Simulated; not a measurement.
# Mg2Sb2La, a composed functional: a self-consistent calculation at fixed positions

Program: an electronic-structure code (development build), plane waves with its own PAW datasets. The cell is a known structure type with other elements put in, then strained and with its atoms displaced. It was generated, and needn't be a real material.

## Input

Lengths are in Å, energies in eV and positions fractional. Keys for the starting density, mixing and convergence are left out.

```yaml
crystal:
  lattice:
    - [4.611506, -0.002447, 0.001832]
    - [-2.307872, 4.000375, -0.00135]
    - [0.003014, -0.000824, 7.59357]
  atoms:
    - { symbol: Mg, position: [0.333923, 0.69063, 0.621942] }
    - { symbol: Mg, position: [0.619035, 0.334305, 0.372926] }
    - { symbol: Sb, position: [0.667029, 0.382425, 0.753615] }
    - { symbol: Sb, position: [0.358691, 0.688616, 0.240103] }
    - { symbol: La, position: [0.003751, 0.939804, 0.969424] }
kpoints:
  mp_grid: { grid: [5, 5, 3], shift: [0.0, 0.5, 0.5] }
magnetization:
  spin_polarized: false
scf:
  occupations: { method: fermi_dirac, width: 0.0315 }
  lower_state_search: "off"
hamiltonian:
  pseudopotentials: { kind: paw }
  xc: { exchange: { slater: 0.36, pbe: 0.64 }, correlation: lda }
basis:
  ecutwfc: 420
```

## Result

- Free energy: -23015.2687 eV per cell, -4603.0537 eV per atom (its zero depends on the PAW datasets)
- Energy extrapolated to zero smearing: -23015.2625 eV per cell
- Valence electrons: 61
- k-points at the start of the run: 38
- Spin: not polarised

Electrons near each atom are the smooth valence density's integral over a sphere (radii in Å: Mg 1.40, Sb 1.40, La 1.40). The spheres may overlap, only waves up to 11 Å⁻¹ are summed, and the values aren't ionic charges.

| Atom | Electrons |
|---|---|
| Mg 1 | 8.95 |
| Mg 2 | 8.95 |
| Sb 3 | 13.44 |
| Sb 4 | 13.34 |
| La 5 | 8.31 |

Long-wave Fourier components of the smooth valence density, as its integral over the cell times exp(-iG·r), in electrons:

| h k l | d, Å | Re | Im |
|---|---|---|---|
| 0 0 1 | 7.594 | -2.98 | 1.55 |
| 0 1 0 | 3.999 | -13.6 | 5.59 |
| 1 -1 0 | 3.997 | -8.81 | -4.94 |
| 1 0 0 | 3.993 | -16.3 | -0.60 |
| 0 0 2 | 3.797 | -16.0 | 1.32 |
| 0 1 -1 | 3.539 | 2.65 | 3.78 |
| 0 1 1 | 3.538 | 15.2 | -0.15 |
| 1 -1 1 | 3.538 | 18.6 | 0.72 |
| 1 -1 -1 | 3.536 | -1.00 | -2.30 |
| 1 0 1 | 3.535 | 2.74 | 4.38 |
| 1 0 -1 | 3.534 | 19.6 | -2.96 |
| 1 -1 2 | 2.754 | 22.2 | 4.41 |
| 0 1 -2 | 2.754 | -0.72 | -0.82 |
| 0 1 2 | 2.753 | 25.0 | -0.19 |

This state isn't known to be the ground state.
